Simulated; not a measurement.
# Nb6Ba2, PBE with spin-orbit coupling: a self-consistent calculation at fixed positions

Program: an electronic-structure code (development build), plane waves with its own PAW datasets. The cell is a known structure type with other elements put in, at an estimated volume. It was generated, and needn't be a real material.

## Input

Lengths are in Å, energies in eV and positions fractional. Keys for the starting density, mixing and convergence are left out.

```yaml
crystal:
  lattice:
    - [5.392287, 0.0, 0.0]
    - [0.0, 5.392287, 0.0]
    - [0.0, 0.0, 5.392287]
  atoms:
    - { symbol: Nb, position: [0.25, 0.0, 0.5] }
    - { symbol: Nb, position: [0.5, 0.75, 0.0] }
    - { symbol: Nb, position: [0.75, 0.0, 0.5] }
    - { symbol: Nb, position: [0.5, 0.25, 0.0] }
    - { symbol: Nb, position: [0.0, 0.5, 0.75] }
    - { symbol: Nb, position: [0.0, 0.5, 0.25] }
    - { symbol: Ba, position: [0.0, 0.0, 0.0] }
    - { symbol: Ba, position: [0.5, 0.5, 0.5] }
kpoints:
  mp_grid: { grid: [4, 4, 4], shift: [0.5, 0.5, 0.5] }
magnetization:
  noncollinear: true
  spin_orbit: true
scf:
  occupations: { method: fermi_dirac, width: 0.0672 }
hamiltonian:
  pseudopotentials: { kind: paw_fr }
  xc: pbe
basis:
  ecutwfc: 420
```

## Result

- Free energy: -39219.7798 eV per cell, -4902.4725 eV per atom (its zero depends on the PAW datasets)
- Energy extrapolated to zero smearing: -39219.7022 eV per cell
- Valence electrons: 98
- k-points at the start of the run: 4
- Spin: spinor wavefunctions, with every site's spin moment under 0.01 μB

Electrons near each atom are the smooth valence density's integral over a sphere (radii in Å: Nb 1.40, Ba 1.40). The spheres may overlap, only waves up to 11 Å⁻¹ are summed, and the values aren't ionic charges.

| Atom | Electrons |
|---|---|
| Nb 1 | 11.48 |
| Nb 2 | 11.48 |
| Nb 3 | 11.48 |
| Nb 4 | 11.48 |
| Nb 5 | 11.48 |
| Nb 6 | 11.48 |
| Ba 7 | 7.87 |
| Ba 8 | 7.87 |

Long-wave Fourier components of the smooth valence density, as its integral over the cell times exp(-iG·r), in electrons:

| h k l | d, Å | Re | Im |
|---|---|---|---|
| 0 1 1 | 3.813 | -7.12 | 0.00 |
| 0 1 -1 | 3.813 | -7.12 | 0.00 |
| 1 0 1 | 3.813 | -7.12 | 0.00 |
| 1 0 -1 | 3.813 | -7.12 | 0.00 |
| 1 1 0 | 3.813 | -7.12 | 0.00 |
| 1 -1 0 | 3.813 | -7.12 | 0.00 |
| 0 0 2 | 2.696 | 17.5 | 0.00 |
| 0 2 0 | 2.696 | 17.5 | 0.00 |
| 2 0 0 | 2.696 | 17.5 | 0.00 |
| 0 1 2 | 2.412 | 20.2 | 0.00 |
| 0 1 -2 | 2.412 | 20.2 | 0.00 |
| 0 2 1 | 2.412 | -20.2 | 0.00 |
| 0 2 -1 | 2.412 | -20.2 | 0.00 |
| 1 0 2 | 2.412 | -20.2 | 0.00 |

This state isn't known to be the ground state.
